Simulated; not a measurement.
# PGe, r2SCAN: a self-consistent calculation at fixed positions

Program: an electronic-structure code (development build), plane waves with its own PAW datasets. The cell is a known structure type with other elements put in, at an estimated volume, with no exact symmetry. It was generated, and needn't be a real material.

## Input

Lengths are in Å, energies in eV and positions fractional. Keys for the starting density, mixing and convergence are left out.

```yaml
crystal:
  lattice:
    - [0.01103054, 2.62607567, 2.59385446]
    - [2.58734703, 0.02182361, 2.5830614]
    - [2.60221642, 2.630152, 0.00695321]
  atoms:
    - { symbol: P, position: [0.24931, 0.251849, 0.241409] }
    - { symbol: Ge, position: [0.987771, 0.032623, 0.970295] }
kpoints:
  mp_grid: { grid: [6, 6, 6], shift: [0.5, 0.0, 0.5] }
magnetization:
  spin_polarized: false
scf:
  occupations: { method: fermi_dirac }
  lower_state_search: "off"
hamiltonian:
  pseudopotentials: { kind: paw }
  xc: r2scan
basis:
  ecutwfc: 500
```

## Result

- Free energy: -5060.8870 eV per cell, -2530.4435 eV per atom (its zero depends on the PAW datasets)
- Energy extrapolated to zero smearing: -5060.8650 eV per cell
- Valence electrons: 19
- k-points at the start of the run: 108
- Spin: not polarised

Electrons near each atom are the smooth valence density's integral over a sphere (radii in Å: P 1.39, Ge 1.40). The spheres may overlap, only waves up to 11 Å⁻¹ are summed, and the values aren't ionic charges.

| Atom | Electrons |
|---|---|
| P 1 | 5.06 |
| Ge 2 | 13.52 |

Long-wave Fourier components of the smooth valence density, as the integral over the cell of the density times exp(-iG·r), in electrons:

| h k l | d, Å | Re | Im |
|---|---|---|---|
| 1 1 1 | 3.014 | 9.57 | 2.36 |
| 0 0 1 | 3.003 | 9.59 | 0.00 |
| 1 0 0 | 2.997 | 9.63 | -1.05 |
| 0 1 0 | 2.981 | 9.40 | -3.72 |
| 1 0 1 | 2.617 | 7.35 | 2.26 |
| 0 1 1 | 2.589 | 7.63 | -0.22 |
| 1 1 0 | 2.585 | 7.55 | -1.13 |
| 1 1 2 | 1.850 | 6.77 | 1.67 |
| 2 1 1 | 1.845 | 6.89 | 0.93 |
| 0 1 -1 | 1.833 | 6.37 | -2.60 |
| 1 -1 0 | 1.831 | 6.61 | 1.89 |
| 1 0 -1 | 1.831 | 6.84 | -0.75 |
| 1 2 1 | 1.828 | 6.80 | -0.99 |
| 2 1 2 | 1.582 | 5.52 | 2.07 |

This state isn't known to be the ground state.
